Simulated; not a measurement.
# MnAl17N18, PBE +U: a self-consistent calculation at fixed positions

Program: an electronic-structure code (development build), plane waves with its own PAW datasets. The cell is a crystal's, with a point defect. It was generated, and needn't be a real material.

## Input

Lengths are in Å, energies in eV and positions fractional. Keys for the starting density, mixing and convergence are left out.

```yaml
crystal:
  lattice:
    - [9.34849119, 0.0, 0.0]
    - [-4.67424559, 8.09603085, 0.0]
    - [0.0, 0.0, 5.03260442]
  atoms:
    - { symbol: Mn, position: [0.111111111, 0.888888889, 0.0], spin: 5.0 }
    - { symbol: Al, position: [0.111111111, 0.222222222, 0.0] }
    - { symbol: Al, position: [0.111111111, 0.555555556, 0.0] }
    - { symbol: Al, position: [0.444444444, 0.888888889, 0.0] }
    - { symbol: Al, position: [0.444444444, 0.222222222, 0.0] }
    - { symbol: Al, position: [0.444444444, 0.555555556, 0.0] }
    - { symbol: Al, position: [0.777777778, 0.888888889, 0.0] }
    - { symbol: Al, position: [0.777777778, 0.222222222, 0.0] }
    - { symbol: Al, position: [0.777777778, 0.555555556, 0.0] }
    - { symbol: Al, position: [0.222222222, 0.777777778, 0.5] }
    - { symbol: Al, position: [0.222222222, 0.111111111, 0.5] }
    - { symbol: Al, position: [0.222222222, 0.444444444, 0.5] }
    - { symbol: Al, position: [0.555555556, 0.777777778, 0.5] }
    - { symbol: Al, position: [0.555555556, 0.111111111, 0.5] }
    - { symbol: Al, position: [0.555555556, 0.444444444, 0.5] }
    - { symbol: Al, position: [0.888888889, 0.777777778, 0.5] }
    - { symbol: Al, position: [0.888888889, 0.111111111, 0.5] }
    - { symbol: Al, position: [0.888888889, 0.444444444, 0.5] }
    - { symbol: "N", position: [0.111111111, 0.888888889, 0.391547606] }
    - { symbol: "N", position: [0.111111111, 0.222222222, 0.379] }
    - { symbol: "N", position: [0.111111111, 0.555555556, 0.379] }
    - { symbol: "N", position: [0.444444444, 0.888888889, 0.379] }
    - { symbol: "N", position: [0.444444444, 0.222222222, 0.379] }
    - { symbol: "N", position: [0.444444444, 0.555555556, 0.379] }
    - { symbol: "N", position: [0.777777778, 0.888888889, 0.379] }
    - { symbol: "N", position: [0.777777778, 0.222222222, 0.379] }
    - { symbol: "N", position: [0.777777778, 0.555555556, 0.379] }
    - { symbol: "N", position: [0.225916245, 0.774083755, 0.874977209] }
    - { symbol: "N", position: [0.225916245, 0.118499157, 0.874977209] }
    - { symbol: "N", position: [0.222222222, 0.444444444, 0.879] }
    - { symbol: "N", position: [0.555555556, 0.777777778, 0.879] }
    - { symbol: "N", position: [0.555555556, 0.111111111, 0.879] }
    - { symbol: "N", position: [0.555555556, 0.444444444, 0.879] }
    - { symbol: "N", position: [0.881500843, 0.774083755, 0.874977209] }
    - { symbol: "N", position: [0.888888889, 0.111111111, 0.879] }
    - { symbol: "N", position: [0.888888889, 0.444444444, 0.879] }
kpoints:
  mp_grid: { grid: [3, 3, 4], shift: [0.0, 0.0, 0.0] }
magnetization:
  spin_polarized: true
scf:
  occupations: { method: fermi_dirac, width: 0.0583 }
hamiltonian:
  pseudopotentials: { kind: paw }
  xc: pbe
  hubbard:
    projectors: all-electron-ortho-atomic
    sites: [{ species: Mn, l: d, u_eff: 2.54 }]
basis:
  ecutwfc: 420
total_charge: -1
```

## Result

- Free energy: -19984.0070 eV per cell, -555.1113 eV per atom (its zero depends on the PAW datasets)
- Energy extrapolated to zero smearing: -19984.0070 eV per cell
- Valence electrons: 157
- k-points at the start of the run: 10
- Spin: collinear
- Total spin moment of the cell: about 5.0 μB

Electrons near each atom are the smooth valence density's integral over a sphere (radii in Å: Mn 1.40, Al 1.40, N 1.02). The spheres may overlap, only waves up to 11 Å⁻¹ are summed, and the values aren't ionic charges. The spin moments are the program's own, from other spheres that don't overlap.

| Atom | Electrons | Spin moment, μB |
|---|---|---|
| Mn 1 | 15.12 | 3.65 |
| Al 2 | 3.44 | 0.00 |
| Al 3 | 3.45 | 0.00 |
| Al 4 | 3.45 | 0.00 |
| Al 5 | 3.44 | 0.00 |
| Al 6 | 3.39 | 0.00 |
| Al 7 | 3.44 | 0.00 |
| Al 8 | 3.41 | 0.00 |
| Al 9 | 3.44 | 0.00 |
| Al 10 | 3.47 | 0.01 |
| Al 11 | 3.47 | 0.01 |
| Al 12 | 3.40 | 0.00 |
| Al 13 | 3.40 | 0.00 |
| Al 14 | 3.40 | 0.00 |
| Al 15 | 3.40 | 0.00 |
| Al 16 | 3.47 | 0.01 |
| Al 17 | 3.40 | 0.00 |
| Al 18 | 3.40 | 0.00 |
| N 19 | 5.17 | 0.04 |
| N 20 | 5.17 | 0.00 |
| N 21 | 5.17 | 0.00 |
| N 22 | 5.17 | 0.00 |
| N 23 | 5.17 | 0.00 |
| N 24 | 5.17 | 0.00 |
| N 25 | 5.17 | 0.00 |
| N 26 | 5.17 | 0.00 |
| N 27 | 5.17 | 0.00 |
| N 28 | 5.18 | 0.03 |
| N 29 | 5.18 | 0.03 |
| N 30 | 5.18 | 0.01 |
| N 31 | 5.18 | 0.01 |
| N 32 | 5.17 | 0.00 |
| N 33 | 5.17 | 0.01 |
| N 34 | 5.18 | 0.03 |
| N 35 | 5.17 | 0.00 |
| N 36 | 5.17 | 0.00 |

Eigenvalues of the Hubbard occupation matrices (spin up; spin down):

- Mn 1 3d: 0.95 0.95 0.96 0.99 0.99; 0.05 0.05 0.13 0.13 0.14

Long-wave Fourier components of the smooth valence density, as its integral over the cell times exp(-iG·r), in electrons:

| h k l | d, Å | Re | Im |
|---|---|---|---|
| 0 1 0 | 8.096 | 8.68 | 7.50 |
| 1 0 0 | 8.096 | 8.68 | -7.50 |
| 1 -1 0 | 8.096 | 2.16 | -11.3 |
| 0 0 1 | 5.033 | 10.9 | 0.63 |
| 1 1 0 | 4.674 | 10.6 | 0.00 |
| 1 -2 0 | 4.674 | -5.30 | -9.19 |
| 2 -1 0 | 4.674 | -5.30 | -9.19 |
| 0 1 1 | 4.274 | 7.66 | 6.78 |
| 0 1 -1 | 4.274 | 8.11 | 6.69 |
| 1 0 1 | 4.274 | 8.11 | -6.69 |
| 1 0 -1 | 4.274 | 7.66 | -6.78 |
| 1 -1 1 | 4.274 | 2.04 | -10.0 |
| 1 -1 -1 | 4.274 | 1.74 | -10.4 |
| 0 2 0 | 4.048 | 1.25 | 10.3 |

This state isn't known to be the ground state.
